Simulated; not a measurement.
# Ba2N4, PBE: a self-consistent calculation at fixed positions

Program: an electronic-structure code (development build), plane waves with its own PAW datasets. The cell is strained, with displaced atoms. It was generated, and needn't be a real material.

## Input

Lengths are in Å, energies in eV and positions fractional. Keys for the starting density, mixing and convergence are left out.

```yaml
crystal:
  lattice:
    - [3.514206, 2.15423, 0.005363]
    - [3.511681, -2.15011, 0.002245]
    - [1.812612, -0.003895, -6.861847]
  atoms:
    - { symbol: Ba, position: [0.188827, 0.805009, 0.742067] }
    - { symbol: Ba, position: [0.818063, 0.176622, 0.248486] }
    - { symbol: "N", position: [0.442015, 0.169353, 0.95087] }
    - { symbol: "N", position: [0.826466, 0.552761, 0.546781] }
    - { symbol: "N", position: [0.563409, 0.847179, 0.051241] }
    - { symbol: "N", position: [0.142677, 0.424698, 0.459514] }
kpoints:
  mp_grid: { grid: [5, 5, 3], shift: [0.5, 0.5, 0.5] }
magnetization:
  spin_polarized: false
scf:
  occupations: { method: fermi_dirac, width: 0.0106 }
  lower_state_search: "off"
hamiltonian:
  pseudopotentials: { kind: paw }
  xc: pbe
basis:
  ecutwfc: 420
```

## Result

- Free energy: -13437.9370 eV per cell, -2239.6562 eV per atom (its zero depends on the PAW datasets)
- Energy extrapolated to zero smearing: -13437.9357 eV per cell
- Valence electrons: 40
- k-points at the start of the run: 38
- Spin: not polarised

Electrons near each atom are the smooth valence density's integral over a sphere (radii in Å: Ba 1.40, N 1.02). The spheres may overlap, only waves up to 11 Å⁻¹ are summed, and the values aren't ionic charges.

| Atom | Electrons |
|---|---|
| Ba 1 | 7.48 |
| Ba 2 | 7.46 |
| N 3 | 5.19 |
| N 4 | 5.34 |
| N 5 | 5.19 |
| N 6 | 5.33 |

Long-wave Fourier components of the smooth valence density, as its integral over the cell times exp(-iG·r), in electrons:

| h k l | d, Å | Re | Im |
|---|---|---|---|
| 0 0 1 | 6.864 | -0.41 | 0.12 |
| 1 0 0 | 3.639 | 0.51 | 0.42 |
| 0 1 0 | 3.634 | 0.48 | -0.48 |
| 0 0 2 | 3.432 | 3.51 | -0.84 |
| 1 0 1 | 3.411 | -3.17 | -0.21 |
| 0 1 1 | 3.411 | 3.26 | -0.72 |
| 1 1 1 | 3.409 | -0.28 | 1.56 |
| 1 1 0 | 3.397 | -3.26 | -0.29 |
| 1 0 -1 | 3.049 | -15.0 | 0.21 |
| 0 1 -1 | 3.043 | 14.4 | 0.73 |
| 1 1 2 | 2.796 | -18.4 | -0.86 |
| 1 1 -1 | 2.777 | 0.25 | 0.95 |
| 0 1 2 | 2.686 | 0.20 | -0.70 |
| 1 0 2 | 2.684 | -0.05 | 0.31 |

This state isn't known to be the ground state.
